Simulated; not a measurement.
# NiMg15S16, PBE: a self-consistent calculation at fixed positions

Program: an electronic-structure code (development build), plane waves with its own PAW datasets. The cell is a crystal's, with a point defect. It was generated, and needn't be a real material.

## Input

Lengths are in Å, energies in eV and positions fractional. Keys for the starting density, mixing and convergence are left out.

```yaml
crystal:
  lattice:
    - [-5.25095037, 5.25095037, 5.25095037]
    - [5.25095037, -5.25095037, 5.25095037]
    - [5.25095037, 5.25095037, -5.25095037]
  atoms:
    - { symbol: Ni, position: [0.0, 0.0, 0.0], spin: 2.0 }
    - { symbol: Mg, position: [0.0, 0.25, 0.75] }
    - { symbol: Mg, position: [0.0, 0.5, 0.5] }
    - { symbol: Mg, position: [0.0, 0.75, 0.25] }
    - { symbol: Mg, position: [0.25, 0.0, 0.75] }
    - { symbol: Mg, position: [0.25, 0.25, 0.5] }
    - { symbol: Mg, position: [0.25, 0.5, 0.25] }
    - { symbol: Mg, position: [0.25, 0.75, 0.0] }
    - { symbol: Mg, position: [0.5, 0.0, 0.5] }
    - { symbol: Mg, position: [0.5, 0.25, 0.25] }
    - { symbol: Mg, position: [0.5, 0.5, 0.0] }
    - { symbol: Mg, position: [0.5, 0.75, 0.75] }
    - { symbol: Mg, position: [0.75, 0.0, 0.25] }
    - { symbol: Mg, position: [0.75, 0.25, 0.0] }
    - { symbol: Mg, position: [0.75, 0.5, 0.75] }
    - { symbol: Mg, position: [0.75, 0.75, 0.5] }
    - { symbol: S, position: [0.5, 0.5, 0.5] }
    - { symbol: S, position: [0.5, 0.75, 0.25] }
    - { symbol: S, position: [0.5, 0.0, 0.0] }
    - { symbol: S, position: [0.5, 0.25, 0.75] }
    - { symbol: S, position: [0.75, 0.5, 0.25] }
    - { symbol: S, position: [0.75, 0.75, 0.0] }
    - { symbol: S, position: [0.75, 0.0, 0.75] }
    - { symbol: S, position: [0.75, 0.25, 0.5] }
    - { symbol: S, position: [0.0, 0.5, 0.0] }
    - { symbol: S, position: [0.0, 0.75, 0.75] }
    - { symbol: S, position: [0.0, 0.0, 0.5] }
    - { symbol: S, position: [0.0, 0.25, 0.25] }
    - { symbol: S, position: [0.25, 0.5, 0.75] }
    - { symbol: S, position: [0.25, 0.75, 0.5] }
    - { symbol: S, position: [0.25, 0.0, 0.25] }
    - { symbol: S, position: [0.25, 0.25, 0.0] }
kpoints:
  mp_grid: { grid: [3, 3, 3], shift: [0.5, 0.5, 0.5] }
magnetization:
  spin_polarized: true
scf:
  occupations: { method: gaussian, width: 0.0713 }
hamiltonian:
  pseudopotentials: { kind: paw }
  xc: pbe
basis:
  ecutwfc: 420
```

## Result

- Free energy: -49172.5710 eV per cell, -1536.6428 eV per atom (its zero depends on the PAW datasets)
- Energy extrapolated to zero smearing: -49172.5710 eV per cell
- Valence electrons: 264
- k-points at the start of the run: 4
- Spin: collinear

Electrons near each atom are the smooth valence density's integral over a sphere (radii in Å: Ni 1.38, Mg 1.40, S 1.32). The spheres may overlap, only waves up to 11 Å⁻¹ are summed, and the values aren't ionic charges. The spin moments are the program's own, from other spheres that don't overlap.

| Atom | Electrons | Spin moment, μB |
|---|---|---|
| Ni 1 | 17.04 | 1.38 |
| Mg 2 | 8.96 | 0.00 |
| Mg 3 | 8.96 | 0.01 |
| Mg 4 | 8.96 | 0.00 |
| Mg 5 | 8.96 | 0.00 |
| Mg 6 | 8.96 | 0.00 |
| Mg 7 | 8.96 | 0.00 |
| Mg 8 | 8.96 | 0.00 |
| Mg 9 | 8.96 | 0.01 |
| Mg 10 | 8.96 | 0.00 |
| Mg 11 | 8.96 | 0.01 |
| Mg 12 | 8.96 | 0.00 |
| Mg 13 | 8.96 | 0.00 |
| Mg 14 | 8.96 | 0.00 |
| Mg 15 | 8.96 | 0.00 |
| Mg 16 | 8.96 | 0.00 |
| S 17 | 5.45 | 0.00 |
| S 18 | 5.45 | 0.01 |
| S 19 | 5.45 | 0.00 |
| S 20 | 5.45 | 0.01 |
| S 21 | 5.45 | 0.01 |
| S 22 | 5.42 | 0.06 |
| S 23 | 5.42 | 0.06 |
| S 24 | 5.45 | 0.01 |
| S 25 | 5.45 | 0.00 |
| S 26 | 5.42 | 0.06 |
| S 27 | 5.45 | 0.00 |
| S 28 | 5.42 | 0.06 |
| S 29 | 5.45 | 0.01 |
| S 30 | 5.45 | 0.01 |
| S 31 | 5.42 | 0.06 |
| S 32 | 5.42 | 0.06 |

Long-wave Fourier components of the smooth valence density, as its integral over the cell times exp(-iG·r), in electrons:

| h k l | d, Å | Re | Im |
|---|---|---|---|
| 0 0 1 | 7.426 | 7.82 | 0.00 |
| 0 1 0 | 7.426 | 7.82 | 0.00 |
| 0 1 -1 | 7.426 | 7.82 | 0.00 |
| 1 0 0 | 7.426 | 7.82 | 0.00 |
| 1 0 -1 | 7.426 | 7.82 | 0.00 |
| 1 -1 0 | 7.426 | 7.82 | 0.00 |
| 1 1 -1 | 5.251 | 7.52 | 0.00 |
| 1 -1 1 | 5.251 | 7.52 | 0.00 |
| 1 -1 -1 | 5.251 | 7.52 | 0.00 |
| 0 1 1 | 4.287 | 7.31 | 0.00 |
| 0 1 -2 | 4.287 | 7.31 | 0.00 |
| 0 2 -1 | 4.287 | 7.31 | 0.00 |
| 1 0 1 | 4.287 | 7.31 | 0.00 |
| 1 0 -2 | 4.287 | 7.31 | 0.00 |

This state isn't known to be the ground state.
